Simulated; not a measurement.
# Gd4Pd8Al12, a composed functional: a self-consistent calculation at fixed positions

Program: an electronic-structure code (development build), plane waves with its own PAW datasets. The cell is disordered. It was generated, and needn't be a real material.

## Input

Lengths are in Å, energies in eV and positions fractional. Keys for the starting density, mixing and convergence are left out.

```yaml
crystal:
  lattice:
    - [7.606748, -0.932225, 0.006492]
    - [-0.21868, 7.275358, 0.302854]
    - [0.346692, 1.32724, 8.069889]
  atoms:
    - { symbol: Gd, position: [0.551489, 0.675879, 0.212035] }
    - { symbol: Gd, position: [0.974085, 0.629818, 0.700101] }
    - { symbol: Gd, position: [0.379355, 0.738441, 0.821521] }
    - { symbol: Gd, position: [0.907878, 0.164677, 0.341904] }
    - { symbol: Pd, position: [0.401293, 0.049592, 0.077271] }
    - { symbol: Pd, position: [0.286228, 0.323313, 0.261552] }
    - { symbol: Pd, position: [0.679709, 0.987658, 0.919074] }
    - { symbol: Pd, position: [0.901142, 0.576037, 0.314087] }
    - { symbol: Pd, position: [0.604834, 0.594047, 0.592527] }
    - { symbol: Pd, position: [0.249044, 0.330704, 0.928346] }
    - { symbol: Pd, position: [0.155493, 0.864026, 0.302514] }
    - { symbol: Pd, position: [0.257574, 0.558177, 0.475342] }
    - { symbol: Al, position: [0.651628, 0.972259, 0.599674] }
    - { symbol: Al, position: [0.8731, 0.412748, 0.029693] }
    - { symbol: Al, position: [0.072043, 0.699474, 0.036574] }
    - { symbol: Al, position: [0.601036, 0.294071, 0.194651] }
    - { symbol: Al, position: [0.566736, 0.300007, 0.840377] }
    - { symbol: Al, position: [0.949158, 0.230843, 0.830192] }
    - { symbol: Al, position: [0.951585, 0.972124, 0.079513] }
    - { symbol: Al, position: [0.344599, 0.258876, 0.641518] }
    - { symbol: Al, position: [0.155375, 0.002483, 0.559277] }
    - { symbol: Al, position: [0.763466, 0.314013, 0.60222] }
    - { symbol: Al, position: [0.161706, 0.015986, 0.848886] }
    - { symbol: Al, position: [0.431238, 0.041653, 0.399525] }
kpoints:
  mp_grid: { grid: [3, 3, 3], shift: [0.0, 0.5, 0.5] }
magnetization:
  spin_polarized: false
scf:
  occupations: { method: fermi_dirac }
  lower_state_search: "off"
hamiltonian:
  pseudopotentials: { kind: paw }
  xc: { exchange: rpbe, correlation: pbe }
basis:
  ecutwfc: 420
```

## Result

- Free energy: -99676.6366 eV per cell, -4153.1932 eV per atom (its zero depends on the PAW datasets)
- Energy extrapolated to zero smearing: -99674.9172 eV per cell
- Valence electrons: 252
- k-points at the start of the run: 14
- Spin: not polarised

Electrons near each atom are the smooth valence density's integral over a sphere (radii in Å: Gd 1.40, Pd 1.40, Al 1.40). The spheres may overlap, only waves up to 11 Å⁻¹ are summed, and the values aren't ionic charges.

| Atom | Electrons |
|---|---|
| Gd 1 | 15.86 |
| Gd 2 | 15.99 |
| Gd 3 | 16.00 |
| Gd 4 | 16.05 |
| Pd 5 | 17.53 |
| Pd 6 | 17.33 |
| Pd 7 | 17.49 |
| Pd 8 | 17.31 |
| Pd 9 | 17.34 |
| Pd 10 | 17.46 |
| Pd 11 | 17.50 |
| Pd 12 | 17.30 |
| Al 13 | 2.25 |
| Al 14 | 2.40 |
| Al 15 | 2.42 |
| Al 16 | 2.40 |
| Al 17 | 2.43 |
| Al 18 | 2.62 |
| Al 19 | 2.49 |
| Al 20 | 2.37 |
| Al 21 | 2.50 |
| Al 22 | 2.46 |
| Al 23 | 2.74 |
| Al 24 | 2.45 |

Long-wave Fourier components of the smooth valence density, as its integral over the cell times exp(-iG·r), in electrons:

| h k l | d, Å | Re | Im |
|---|---|---|---|
| 0 0 1 | 8.005 | -0.37 | -27.3 |
| 1 0 0 | 7.564 | -10.8 | -30.9 |
| 0 1 0 | 7.044 | -20.8 | 20.2 |
| 0 1 1 | 5.934 | 26.9 | -26.6 |
| 1 0 1 | 5.657 | -38.7 | -19.8 |
| 1 -1 0 | 5.621 | 2.89 | 15.1 |
| 1 0 -1 | 5.352 | -14.5 | 4.39 |
| 1 -1 -1 | 4.895 | 8.84 | 18.6 |
| 0 1 -1 | 4.816 | 54.1 | -12.6 |
| 1 1 0 | 4.789 | -18.5 | -0.61 |
| 1 1 1 | 4.471 | -44.8 | 3.78 |
| 1 -1 1 | 4.352 | -17.6 | -4.64 |
| 0 0 2 | 4.003 | -24.8 | 29.2 |
| 0 1 2 | 3.839 | 23.9 | -9.29 |

This state isn't known to be the ground state.
